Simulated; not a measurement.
# Bi2Ag2S, r2SCAN: a self-consistent calculation at fixed positions

Program: an electronic-structure code (development build), plane waves with its own PAW datasets. The cell is a known structure type with other elements put in, then strained and with its atoms displaced. It was generated, and needn't be a real material.

## Input

Lengths are in Å, energies in eV and positions fractional. Keys for the starting density, mixing and convergence are left out.

```yaml
crystal:
  lattice:
    - [0.734076, -3.908232, 0.013434]
    - [0.864754, -1.824748, -3.542392]
    - [9.252548, 4.253589, -0.171095]
  atoms:
    - { symbol: Bi, position: [0.709206, 0.639757, 0.155765] }
    - { symbol: Bi, position: [0.1587, 0.371538, 0.831571] }
    - { symbol: Ag, position: [0.625446, 0.173173, 0.385131] }
    - { symbol: Ag, position: [0.351342, 0.828968, 0.635965] }
    - { symbol: S, position: [0.00435, 0.934922, 0.990226] }
kpoints:
  mp_grid: { grid: [5, 5, 2], shift: [0.0, 0.0, 0.0] }
magnetization:
  spin_polarized: false
scf:
  occupations: { method: fermi_dirac, width: 0.0396 }
  lower_state_search: "off"
hamiltonian:
  pseudopotentials: { kind: paw }
  xc: r2scan
basis:
  ecutwfc: 500
```

## Result

- Free energy: -40933.3852 eV per cell, -8186.6770 eV per atom (its zero depends on the PAW datasets)
- Energy extrapolated to zero smearing: -40933.3780 eV per cell
- Valence electrons: 74
- k-points at the start of the run: 26
- Spin: not polarised

Electrons near each atom are the smooth valence density's integral over a sphere (radii in Å: Bi 1.40, Ag 1.40, S 1.32). The spheres may overlap, only waves up to 11 Å⁻¹ are summed, and the values aren't ionic charges.

| Atom | Electrons |
|---|---|
| Bi 1 | 12.75 |
| Bi 2 | 12.75 |
| Ag 3 | 17.85 |
| Ag 4 | 17.92 |
| S 5 | 5.37 |

Long-wave Fourier components of the smooth valence density, as its integral over the cell times exp(-iG·r), in electrons:

| h k l | d, Å | Re | Im |
|---|---|---|---|
| 0 0 1 | 9.754 | -5.51 | 2.61 |
| 0 0 2 | 4.877 | -6.06 | -0.26 |
| 0 1 0 | 3.540 | 4.01 | 1.64 |
| 0 1 1 | 3.512 | -18.6 | 3.40 |
| 1 0 -1 | 3.491 | -11.8 | -5.66 |
| 1 1 0 | 3.425 | -1.07 | -3.76 |
| 1 1 -1 | 3.382 | -21.6 | -2.22 |
| 1 0 0 | 3.350 | -12.1 | -0.12 |
| 0 0 3 | 3.251 | 4.82 | -5.28 |
| 1 0 -2 | 3.227 | 7.56 | -1.62 |
| 0 1 -1 | 3.170 | -5.88 | 2.71 |
| 0 1 2 | 3.110 | 40.6 | -1.10 |
| 1 1 1 | 3.099 | -0.38 | -4.79 |
| 1 1 -2 | 3.007 | 38.6 | 9.32 |

This state isn't known to be the ground state.
